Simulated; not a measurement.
# CaCo2Li3O6, r2SCAN: a self-consistent calculation at fixed positions

Program: an electronic-structure code (development build), plane waves with its own PAW datasets. The cell is a known structure type with other elements put in, at an estimated volume. It was generated, and needn't be a real material.

## Input

Lengths are in Å, energies in eV and positions fractional. Keys for the starting density, mixing and convergence are left out.

```yaml
crystal:
  lattice:
    - [2.563586, 4.435773, 0.0]
    - [2.563586, -4.435773, 0.0]
    - [1.719593, 0.0, -4.803949]
  atoms:
    - { symbol: Ca, position: [0.0, 0.0, 0.0] }
    - { symbol: Co, position: [0.3337, 0.6663, 0.0] }
    - { symbol: Co, position: [0.6663, 0.3337, 0.0] }
    - { symbol: Li, position: [0.164, 0.836, 0.5] }
    - { symbol: Li, position: [0.836, 0.164, 0.5] }
    - { symbol: Li, position: [0.5, 0.5, 0.5] }
    - { symbol: O, position: [0.7632, 0.7632, 0.771] }
    - { symbol: O, position: [0.2368, 0.2368, 0.229] }
    - { symbol: O, position: [0.4083, 0.0873, 0.7717] }
    - { symbol: O, position: [0.9127, 0.5917, 0.2283] }
    - { symbol: O, position: [0.5917, 0.9127, 0.2283] }
    - { symbol: O, position: [0.0873, 0.4083, 0.7717] }
kpoints:
  mp_grid: { grid: [4, 4, 4], shift: [0.5, 0.5, 0.0] }
magnetization:
  spin_polarized: false
scf:
  occupations: { method: fermi_dirac, width: 0.0467 }
  lower_state_search: "off"
hamiltonian:
  pseudopotentials: { kind: paw }
  xc: r2scan
basis:
  ecutwfc: 500
```

## Result

- Free energy: -16113.9658 eV per cell, -1342.8305 eV per atom (its zero depends on the PAW datasets)
- Energy extrapolated to zero smearing: -16113.9294 eV per cell
- Valence electrons: 89
- k-points at the start of the run: 22
- Spin: not polarised

Electrons near each atom are the smooth valence density's integral over a sphere (radii in Å: Ca 1.40, Co 1.39, Li 1.40, O 0.95). The spheres may overlap, only waves up to 11 Å⁻¹ are summed, and the values aren't ionic charges.

| Atom | Electrons |
|---|---|
| Ca 1 | 10.25 |
| Co 2 | 16.83 |
| Co 3 | 16.83 |
| Li 4 | 3.19 |
| Li 5 | 3.19 |
| Li 6 | 3.24 |
| O 7 | 5.69 |
| O 8 | 5.69 |
| O 9 | 5.68 |
| O 10 | 5.68 |
| O 11 | 5.68 |
| O 12 | 5.68 |

Long-wave Fourier components of the smooth valence density, as its integral over the cell times exp(-iG·r), in electrons:

| h k l | d, Å | Re | Im |
|---|---|---|---|
| 0 0 1 | 4.804 | 34.5 | 0.00 |
| 1 -1 0 | 4.436 | -5.22 | 0.00 |
| 0 1 0 | 4.240 | -5.87 | 0.00 |
| 1 0 0 | 4.240 | -5.87 | 0.00 |
| 0 1 1 | 3.783 | -6.10 | 0.00 |
| 1 0 1 | 3.783 | -6.10 | 0.00 |
| 1 -1 1 | 3.259 | -6.53 | 0.00 |
| 1 -1 -1 | 3.259 | -6.53 | 0.00 |
| 0 1 -1 | 2.795 | -7.04 | 0.00 |
| 1 0 -1 | 2.795 | -7.04 | 0.00 |
| 1 1 1 | 2.525 | 18.4 | 0.00 |
| 1 -2 0 | 2.522 | 22.9 | 0.00 |
| 2 -1 0 | 2.522 | 22.9 | 0.00 |
| 0 1 2 | 2.420 | -6.76 | 0.00 |

This state isn't known to be the ground state.
